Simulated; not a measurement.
# Cs2Cu4Br6, a composed functional: a self-consistent calculation at fixed positions

Program: an electronic-structure code (development build), plane waves with its own PAW datasets. The cell is strained, with displaced atoms. It was generated, and needn't be a real material.

## Input

Lengths are in Å, energies in eV and positions fractional. Keys for the starting density, mixing and convergence are left out.

```yaml
crystal:
  lattice:
    - [4.973402, 6.174127, 0.005332]
    - [4.985226, -6.18358, 0.045455]
    - [-0.029909, 0.018889, -5.841185]
  atoms:
    - { symbol: Cs, position: [0.680198, 0.319519, 0.75055] }
    - { symbol: Cs, position: [0.326006, 0.683021, 0.247125] }
    - { symbol: Cu, position: [0.845456, 0.842304, 9.0e-06] }
    - { symbol: Cu, position: [0.159213, 0.155895, 0.502466] }
    - { symbol: Cu, position: [0.153484, 0.162071, 0.004893] }
    - { symbol: Cu, position: [0.84754, 0.841372, 0.508934] }
    - { symbol: Br, position: [0.121767, 0.883969, 0.747976] }
    - { symbol: Br, position: [0.879363, 0.118027, 0.255869] }
    - { symbol: Br, position: [0.593673, 0.826407, 0.753351] }
    - { symbol: Br, position: [0.402765, 0.172567, 0.249787] }
    - { symbol: Br, position: [0.834466, 0.589213, 0.250992] }
    - { symbol: Br, position: [0.166755, 0.407564, 0.748452] }
kpoints:
  mp_grid: { grid: [3, 3, 3], shift: [0.5, 0.5, 0.5] }
magnetization:
  spin_polarized: false
scf:
  occupations: { method: fermi_dirac }
  lower_state_search: "off"
hamiltonian:
  pseudopotentials: { kind: paw }
  xc: { exchange: rpbe, correlation: none }
basis:
  ecutwfc: 420
```

## Result

- Free energy: -54034.9922 eV per cell, -4502.9160 eV per atom (its zero depends on the PAW datasets)
- Energy extrapolated to zero smearing: -54034.9921 eV per cell
- Valence electrons: 136
- k-points at the start of the run: 14
- Spin: not polarised

Electrons near each atom are the smooth valence density's integral over a sphere (radii in Å: Cs 1.40, Cu 1.40, Br 1.40). The spheres may overlap, only waves up to 11 Å⁻¹ are summed, and the values aren't ionic charges.

| Atom | Electrons |
|---|---|
| Cs 1 | 6.68 |
| Cs 2 | 6.68 |
| Cu 3 | 18.38 |
| Cu 4 | 18.44 |
| Cu 5 | 18.41 |
| Cu 6 | 18.40 |
| Br 7 | 6.20 |
| Br 8 | 6.19 |
| Br 9 | 6.17 |
| Br 10 | 6.18 |
| Br 11 | 6.17 |
| Br 12 | 6.18 |

Long-wave Fourier components of the smooth valence density, as its integral over the cell times exp(-iG·r), in electrons:

| h k l | d, Å | Re | Im |
|---|---|---|---|
| 0 1 0 | 7.761 | 37.7 | -0.19 |
| 1 0 0 | 7.747 | 39.1 | -0.40 |
| 1 -1 0 | 6.179 | 64.8 | -0.34 |
| 0 0 1 | 5.841 | -0.08 | 0.71 |
| 1 1 0 | 4.979 | -23.1 | -0.30 |
| 0 1 -1 | 4.694 | 0.52 | -0.51 |
| 1 0 -1 | 4.673 | 0.98 | -0.05 |
| 1 0 1 | 4.655 | -1.03 | 0.87 |
| 0 1 1 | 4.640 | -1.66 | 0.24 |
| 1 -1 1 | 4.258 | -1.48 | 2.23 |
| 1 -1 -1 | 4.231 | 1.34 | 0.90 |
| 0 2 0 | 3.881 | -32.5 | 0.27 |
| 2 0 0 | 3.873 | -29.6 | 0.75 |
| 1 -2 0 | 3.809 | 39.7 | -0.09 |

This state isn't known to be the ground state.
